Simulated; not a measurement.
# ZrP, PBE0: a self-consistent calculation at fixed positions

Program: an electronic-structure code (development build), plane waves with its own PAW datasets. The cell is strained, with displaced atoms. It was generated, and needn't be a real material.

## Input

Lengths are in Å, energies in eV and positions fractional. Keys for the starting density, mixing and convergence are left out.

```yaml
crystal:
  lattice:
    - [0.100477, 2.613337, 2.51603]
    - [2.890627, 0.015461, 2.601047]
    - [2.932006, 2.739734, -0.025919]
  atoms:
    - { symbol: Zr, position: [0.015853, 0.921113, 0.016104] }
    - { symbol: P, position: [0.518759, 0.532492, 0.42134] }
kpoints:
  mp_grid: { grid: [4, 4, 3], shift: [0, 0, 0] }
magnetization:
  spin_polarized: false
scf:
  occupations: { method: fermi_dirac }
hamiltonian:
  pseudopotentials: { kind: paw }
  xc: pbe0
basis:
  ecutwfc: 420
```

## Result

The hybrid ran on the mesh above. Its free energy and density were then corrected to a 6×6×6 mesh, by adding the change that a PBE run showed between the two meshes.

- Free energy: -4943.9562 eV per cell, -2471.9781 eV per atom (its zero depends on the PAW datasets)
- Valence electrons: 17
- k-points at the start of the run: 26
- Spin: not polarised

Electrons near each atom are the smooth valence density's integral over a sphere (radii in Å: Zr 1.40, P 1.39). The spheres may overlap, only waves up to 11 Å⁻¹ are summed, and the values aren't ionic charges.

| Atom | Electrons |
|---|---|
| Zr 1 | 10.12 |
| P 2 | 4.96 |

Long-wave Fourier components of the smooth valence density, as its integral over the cell times exp(-iG·r), in electrons:

| h k l | d, Å | Re | Im |
|---|---|---|---|
| 0 0 1 | 3.183 | 4.42 | -1.69 |
| 1 1 1 | 3.134 | 3.90 | 1.46 |
| 0 1 0 | 3.125 | 3.43 | 3.40 |
| 1 0 0 | 2.990 | 3.98 | -0.35 |
| 0 1 1 | 2.858 | 6.73 | 2.62 |
| 1 0 1 | 2.664 | 6.13 | -0.52 |
| 1 1 0 | 2.569 | 5.41 | 1.43 |
| 1 1 2 | 2.001 | 3.37 | 0.85 |
| 1 2 1 | 1.933 | 2.30 | 2.02 |
| 1 -1 0 | 1.900 | 2.56 | -1.54 |
| 0 1 -1 | 1.891 | 2.37 | 1.38 |
| 1 0 -1 | 1.889 | 2.88 | -0.14 |
| 2 1 1 | 1.811 | 2.45 | 0.45 |
| 1 2 2 | 1.723 | 1.78 | 1.47 |

This state isn't known to be the ground state.
